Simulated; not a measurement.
# Au2Ag2Te8, LDA with spin-orbit coupling: a self-consistent calculation at fixed positions

Program: an electronic-structure code (development build), plane waves with its own PAW datasets. The cell matches entry 1509207 of the Crystallography Open Database, at 1.041 times its volume per atom.

## Input

Lengths are in Å, energies in eV and positions fractional. Keys for the starting density, mixing and convergence are left out.

```yaml
crystal:
  lattice:
    - [-3.118063, 0.0, 8.423301]
    - [0.0, 4.53776, 0.0]
    - [-9.06944, 0.0, 0.0]
  atoms:
    - { symbol: Au, position: [0.0, 0.0, 0.0] }
    - { symbol: Au, position: [0.5, 0.0, 0.5] }
    - { symbol: Ag, position: [0.25, 0.5182, 0.25] }
    - { symbol: Ag, position: [0.75, 0.4818, 0.75] }
    - { symbol: Te, position: [0.0003, 0.0278, 0.7011] }
    - { symbol: Te, position: [0.4997, 0.0278, 0.7989] }
    - { symbol: Te, position: [0.9997, 0.9722, 0.2989] }
    - { symbol: Te, position: [0.5003, 0.9722, 0.2011] }
    - { symbol: Te, position: [0.2366, 0.4045, 0.9545] }
    - { symbol: Te, position: [0.2634, 0.4045, 0.5455] }
    - { symbol: Te, position: [0.7634, 0.5955, 0.0455] }
    - { symbol: Te, position: [0.7366, 0.5955, 0.4545] }
kpoints:
  mp_grid: { grid: [2, 4, 2], shift: [0.0, 0.5, 0.0] }
magnetization:
  noncollinear: true
  spin_orbit: true
scf:
  occupations: { method: fermi_dirac }
hamiltonian:
  pseudopotentials: { kind: paw_fr }
  xc: lda
basis:
  ecutwfc: 420
```

## Result

- Free energy: -95361.6879 eV per cell, -7946.8073 eV per atom (its zero depends on the PAW datasets)
- Energy extrapolated to zero smearing: -95361.6455 eV per cell
- Valence electrons: 204
- k-points at the start of the run: 8
- Spin: spinor wavefunctions, with every site's spin moment under 0.01 μB

Electrons near each atom are the smooth valence density's integral over a sphere (radii in Å: Au 1.40, Ag 1.40, Te 1.40). The spheres may overlap, only waves up to 11 Å⁻¹ are summed, and the values aren't ionic charges.

| Atom | Electrons |
|---|---|
| Au 1 | 17.87 |
| Au 2 | 17.87 |
| Ag 3 | 18.03 |
| Ag 4 | 18.03 |
| Te 5 | 14.03 |
| Te 6 | 14.03 |
| Te 7 | 14.03 |
| Te 8 | 14.03 |
| Te 9 | 14.04 |
| Te 10 | 14.04 |
| Te 11 | 14.04 |
| Te 12 | 14.04 |

Long-wave Fourier components of the smooth valence density, as its integral over the cell times exp(-iG·r), in electrons:

| h k l | d, Å | Re | Im |
|---|---|---|---|
| 1 0 1 | 7.407 | 3.07 | 0.00 |
| 1 0 -1 | 5.157 | 38.2 | 0.00 |
| 0 1 0 | 4.538 | 6.96 | 0.00 |
| 0 0 2 | 4.253 | -0.16 | 0.00 |
| 2 0 0 | 4.212 | -0.55 | 0.00 |
| 0 1 1 | 4.004 | 18.3 | 0.00 |
| 0 1 -1 | 4.004 | -18.3 | 0.00 |
| 1 1 0 | 3.995 | -22.3 | 0.00 |
| 1 -1 0 | 3.995 | 22.3 | 0.00 |
| 1 1 1 | 3.869 | 30.4 | 0.00 |
| 1 -1 1 | 3.869 | 30.4 | 0.00 |
| 2 0 2 | 3.704 | -12.2 | 0.00 |
| 1 1 -1 | 3.407 | -6.93 | 0.00 |
| 1 -1 -1 | 3.407 | -6.93 | 0.00 |

This state isn't known to be the ground state.
